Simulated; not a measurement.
# Mo2K4O8, PBE: a self-consistent calculation at fixed positions

Program: an electronic-structure code (development build), plane waves with its own PAW datasets. The cell is a slab in vacuum. It was generated, and needn't be a real material.

## Input

Lengths are in Å, energies in eV and positions fractional. Keys for the starting density, mixing and convergence are left out.

```yaml
crystal:
  lattice:
    - [7.519515, 0.0, 0.0]
    - [2.755348, -6.511608, 0.0]
    - [0.0, 0.0, 16.342319]
  atoms:
    - { symbol: Mo, position: [0.830095, 0.177852, 0.14519] }
    - { symbol: Mo, position: [0.237565, 0.619466, 0.017909] }
    - { symbol: K, position: [0.753791, 0.644711, 0.035693] }
    - { symbol: K, position: [0.322448, 0.139953, 0.142293] }
    - { symbol: K, position: [0.85991, 0.692471, 0.254609] }
    - { symbol: K, position: [0.335996, 0.669282, 0.251305] }
    - { symbol: O, position: [0.690847, 0.416943, 0.203376] }
    - { symbol: O, position: [0.498738, 0.943445, 0.313619] }
    - { symbol: O, position: [0.658995, 0.06011, 0.124195] }
    - { symbol: O, position: [0.380738, 0.73062, 0.060522] }
    - { symbol: O, position: [0.020354, 0.035052, 0.219269] }
    - { symbol: O, position: [0.122554, 0.572834, 0.121462] }
    - { symbol: O, position: [0.181903, 0.357051, 0.306245] }
    - { symbol: O, position: [0.936938, 0.212756, 0.052297] }
kpoints:
  mp_grid: { grid: [3, 3, 1], shift: [0.0, 0.5, 0.0] }
magnetization:
  spin_polarized: false
scf:
  occupations: { method: fermi_dirac }
  lower_state_search: "off"
hamiltonian:
  pseudopotentials: { kind: paw }
  xc: pbe
basis:
  ecutwfc: 420
```

## Result

- Free energy: -20595.7851 eV per cell, -1471.1275 eV per atom (its zero depends on the PAW datasets)
- Energy extrapolated to zero smearing: -20595.4415 eV per cell
- Valence electrons: 112
- k-points at the start of the run: 5
- Spin: not polarised

Electrons near each atom are the smooth valence density's integral over a sphere (radii in Å: Mo 1.40, K 1.40, O 0.95). The spheres may overlap, only waves up to 11 Å⁻¹ are summed, and the values aren't ionic charges.

| Atom | Electrons |
|---|---|
| Mo 1 | 13.88 |
| Mo 2 | 13.03 |
| K 3 | 7.81 |
| K 4 | 7.86 |
| K 5 | 7.82 |
| K 6 | 7.82 |
| O 7 | 5.61 |
| O 8 | 5.22 |
| O 9 | 5.68 |
| O 10 | 5.69 |
| O 11 | 5.60 |
| O 12 | 5.48 |
| O 13 | 5.21 |
| O 14 | 5.68 |

Long-wave Fourier components of the smooth valence density, as its integral over the cell times exp(-iG·r), in electrons:

| h k l | d, Å | Re | Im |
|---|---|---|---|
| 0 0 1 | 16.342 | 53.5 | -73.9 |
| 0 0 2 | 8.171 | -11.2 | -42.6 |
| 1 0 0 | 6.925 | 6.91 | -2.87 |
| 0 1 0 | 6.512 | -6.08 | 4.72 |
| 1 0 1 | 6.376 | 8.17 | -4.30 |
| 1 0 -1 | 6.376 | 4.42 | 4.24 |
| 1 1 0 | 6.069 | 9.72 | 1.02 |
| 0 1 1 | 6.049 | -9.99 | 1.06 |
| 0 1 -1 | 6.049 | -4.18 | 5.43 |
| 1 1 1 | 5.689 | 14.7 | -1.06 |
| 1 1 -1 | 5.689 | 16.1 | 5.52 |
| 0 0 3 | 5.447 | 0.89 | -6.61 |
| 1 0 2 | 5.283 | 8.42 | -12.6 |
| 1 0 -2 | 5.283 | -9.42 | 1.24 |

This state isn't known to be the ground state.
